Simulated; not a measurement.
# Pt3Mg3Nd2, a composed functional: a self-consistent calculation at fixed positions

Program: an electronic-structure code (development build), plane waves with its own PAW datasets. The cell is a crystal's, with a point defect. It was generated, and needn't be a real material.

## Input

Lengths are in Å, energies in eV and positions fractional. Keys for the starting density, mixing and convergence are left out.

```yaml
crystal:
  lattice:
    - [7.251933, 0.029522, 0.126046]
    - [-3.6004, 6.412268, -0.17244]
    - [0.069271, -0.069435, 4.117831]
  atoms:
    - { symbol: Pt, position: [0.321444, 0.675779, 0.456369] }
    - { symbol: Pt, position: [0.667844, 0.354282, 0.468221] }
    - { symbol: Mg, position: [0.207317, 0.002702, 0.515558] }
    - { symbol: Mg, position: [0.771942, 0.783655, 0.443961] }
    - { symbol: Mg, position: [0.009455, 0.217185, 0.531791] }
    - { symbol: Pt, position: [0.006587, 0.010442, 0.068822] }
    - { symbol: Nd, position: [0.576892, 0.974747, 0.964031] }
    - { symbol: Nd, position: [0.997202, 0.55577, 0.007263] }
kpoints:
  mp_grid: { grid: [3, 3, 5], shift: [0.0, 0.5, 0.5] }
magnetization:
  spin_polarized: false
scf:
  occupations: { method: fermi_dirac }
  lower_state_search: standard
hamiltonian:
  pseudopotentials: { kind: paw }
  xc: { exchange: r2scan, correlation: pbe }
basis:
  ecutwfc: 500
```

## Result

- Free energy: -58069.4405 eV per cell, -7258.6801 eV per atom (its zero depends on the PAW datasets)
- Energy extrapolated to zero smearing: -58069.0618 eV per cell
- Valence electrons: 112
- k-points at the start of the run: 23
- Spin: not polarised

Electrons near each atom are the smooth valence density's integral over a sphere (radii in Å: Pt 1.40, Mg 1.40, Nd 1.40). The spheres may overlap, only waves up to 11 Å⁻¹ are summed, and the values aren't ionic charges.

| Atom | Electrons |
|---|---|
| Pt 1 | 17.03 |
| Pt 2 | 16.91 |
| Mg 3 | 9.23 |
| Mg 4 | 9.28 |
| Mg 5 | 9.26 |
| Pt 6 | 17.26 |
| Nd 7 | 11.53 |
| Nd 8 | 11.56 |

Long-wave Fourier components of the smooth valence density, as its integral over the cell times exp(-iG·r), in electrons:

| h k l | d, Å | Re | Im |
|---|---|---|---|
| 0 1 0 | 6.424 | 12.3 | 6.11 |
| 1 0 0 | 6.337 | 15.1 | 4.05 |
| 1 -1 0 | 6.289 | -5.81 | 1.75 |
| 0 0 1 | 4.114 | -19.9 | -11.2 |
| 1 1 0 | 3.702 | 19.0 | -10.1 |
| 1 -2 0 | 3.673 | 35.8 | 6.85 |
| 2 -1 0 | 3.624 | 30.1 | 4.42 |
| 0 1 -1 | 3.519 | 9.05 | 2.20 |
| 1 -1 1 | 3.519 | -2.20 | -2.03 |
| 1 0 1 | 3.472 | 14.4 | 0.81 |
| 1 0 -1 | 3.430 | 11.2 | 7.00 |
| 0 1 1 | 3.412 | 17.8 | 2.63 |
| 1 -1 -1 | 3.372 | 0.23 | 8.35 |
| 0 2 0 | 3.212 | 7.74 | -1.92 |

This state isn't known to be the ground state.
